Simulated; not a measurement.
# Na2As2O6, r2SCAN: a self-consistent calculation at fixed positions

Program: an electronic-structure code (development build), plane waves with its own PAW datasets. The cell is a known structure type with other elements put in, at an estimated volume. It was generated, and needn't be a real material. It carries a charge of -2 e.

## Input

Lengths are in Å, energies in eV and positions fractional. Keys for the starting density, mixing and convergence are left out.

```yaml
crystal:
  lattice:
    - [2.54971, 4.416226, 0.0]
    - [-2.54971, 4.416226, 0.0]
    - [0.0, -2.944148, 5.108722]
  atoms:
    - { symbol: Na, position: [0.6391, 0.6391, 0.9173] }
    - { symbol: Na, position: [0.3609, 0.3609, 0.0827] }
    - { symbol: As, position: [0.83904, 0.83904, 0.51712] }
    - { symbol: As, position: [0.16096, 0.16096, 0.48288] }
    - { symbol: O, position: [0.8099, 0.0413, 0.2914] }
    - { symbol: O, position: [0.4402, 0.8099, 0.2914] }
    - { symbol: O, position: [0.0413, 0.4402, 0.2914] }
    - { symbol: O, position: [0.1901, 0.9587, 0.7086] }
    - { symbol: O, position: [0.5598, 0.1901, 0.7086] }
    - { symbol: O, position: [0.9587, 0.5598, 0.7086] }
kpoints:
  mp_grid: { grid: [4, 4, 4], shift: [0.0, 0.0, 0.0] }
magnetization:
  spin_polarized: false
scf:
  occupations: { method: fermi_dirac, width: 0.1106 }
  lower_state_search: "off"
hamiltonian:
  pseudopotentials: { kind: paw }
  xc: r2scan
total_charge: -2
basis:
  ecutwfc: 500
```

## Result

- Free energy: -16098.3871 eV per cell, -1609.8387 eV per atom (its zero depends on the PAW datasets)
- Energy extrapolated to zero smearing: -16098.3239 eV per cell
- Valence electrons: 86
- k-points at the start of the run: 14
- Spin: not polarised

Electrons near each atom are the smooth valence density's integral over a sphere (radii in Å: Na 1.40, As 1.40, O 0.95). The spheres may overlap, only waves up to 11 Å⁻¹ are summed, and the values aren't ionic charges.

| Atom | Electrons |
|---|---|
| Na 1 | 8.63 |
| Na 2 | 8.63 |
| As 3 | 15.57 |
| As 4 | 15.57 |
| O 5 | 5.84 |
| O 6 | 5.84 |
| O 7 | 5.84 |
| O 8 | 5.84 |
| O 9 | 5.84 |
| O 10 | 5.84 |

Long-wave Fourier components of the smooth valence density, as the integral over the cell of the density times exp(-iG·r), in electrons:

| h k l | d, Å | Re | Im |
|---|---|---|---|
| 0 0 1 | 5.109 | -19.9 | 0.00 |
| 0 1 0 | 4.244 | 7.13 | 0.00 |
| 1 0 0 | 4.244 | 7.13 | 0.00 |
| 1 1 -1 | 4.244 | 7.13 | 0.00 |
| 0 1 -1 | 3.826 | -16.4 | 0.00 |
| 1 0 -1 | 3.826 | -16.4 | 0.00 |
| 1 1 0 | 3.826 | -16.4 | 0.00 |
| 0 1 1 | 2.894 | -22.5 | 0.00 |
| 1 0 1 | 2.894 | -22.5 | 0.00 |
| 1 1 -2 | 2.894 | -22.5 | 0.00 |
| 0 0 2 | 2.554 | 2.57 | 0.00 |
| 1 2 -1 | 2.550 | 19.0 | 0.00 |
| 1 -1 0 | 2.550 | 19.0 | 0.00 |
| 2 1 -1 | 2.550 | 19.0 | 0.00 |

This state isn't known to be the ground state.
